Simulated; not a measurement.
# BiNaF6, r2SCAN: a self-consistent calculation at fixed positions

Program: an electronic-structure code (development build), plane waves with its own PAW datasets. The cell is strained, with displaced atoms. It was generated, and needn't be a real material.

## Input

Lengths are in Å, energies in eV and positions fractional. Keys for the starting density, mixing and convergence are left out.

```yaml
crystal:
  lattice:
    - [5.541743, -0.058371, 0.03443]
    - [-2.821422, 4.755245, 0.061018]
    - [0.06552, -3.067218, 5.016379]
  atoms:
    - { symbol: Bi, position: [0.004557, 0.00787, 0.008225] }
    - { symbol: Na, position: [0.485303, 0.006565, 0.498806] }
    - { symbol: F, position: [0.391743, 0.21389, 0.243296] }
    - { symbol: F, position: [0.019812, 0.423259, 0.237637] }
    - { symbol: F, position: [0.812587, 0.835576, 0.240274] }
    - { symbol: F, position: [0.592511, 0.786907, 0.770417] }
    - { symbol: F, position: [0.968532, 0.575142, 0.76815] }
    - { symbol: F, position: [0.188307, 0.153465, 0.760361] }
kpoints:
  mp_grid: { grid: [4, 5, 4], shift: [0.5, 0.0, 0.0] }
magnetization:
  spin_polarized: false
scf:
  occupations: { method: fermi_dirac }
  lower_state_search: "off"
hamiltonian:
  pseudopotentials: { kind: paw }
  xc: r2scan
basis:
  ecutwfc: 500
```

## Result

- Free energy: -18759.0176 eV per cell, -2344.8772 eV per atom (its zero depends on the PAW datasets)
- Energy extrapolated to zero smearing: -18759.0176 eV per cell
- Valence electrons: 66
- k-points at the start of the run: 40
- Spin: not polarised

Electrons near each atom are the smooth valence density's integral over a sphere (radii in Å: Bi 1.40, Na 1.40, F 0.96). The spheres may overlap, only waves up to 11 Å⁻¹ are summed, and the values aren't ionic charges.

| Atom | Electrons |
|---|---|
| Bi 1 | 13.13 |
| Na 2 | 8.13 |
| F 3 | 6.71 |
| F 4 | 6.69 |
| F 5 | 6.71 |
| F 6 | 6.67 |
| F 7 | 6.68 |
| F 8 | 6.72 |

Long-wave Fourier components of the smooth valence density, as the integral over the cell of the density times exp(-iG·r), in electrons:

| h k l | d, Å | Re | Im |
|---|---|---|---|
| 0 0 1 | 5.066 | 6.56 | -0.67 |
| 1 -1 0 | 4.606 | 10.4 | -1.32 |
| 1 0 0 | 4.557 | 10.2 | -1.03 |
| 0 1 -1 | 4.469 | 10.0 | 0.65 |
| 0 1 0 | 4.073 | 15.6 | -0.59 |
| 1 -1 1 | 4.063 | 15.4 | 0.60 |
| 1 0 -1 | 3.969 | 15.3 | 1.63 |
| 1 0 1 | 3.004 | 16.8 | -0.06 |
| 1 -1 -1 | 2.993 | 16.0 | 2.06 |
| 0 1 -2 | 2.914 | 16.8 | 0.15 |
| 2 -1 0 | 2.770 | -0.65 | -0.10 |
| 1 -2 1 | 2.763 | 0.06 | 1.78 |
| 1 1 -1 | 2.713 | -0.58 | -0.73 |
| 0 1 1 | 2.596 | -5.98 | 0.32 |

This state isn't known to be the ground state.
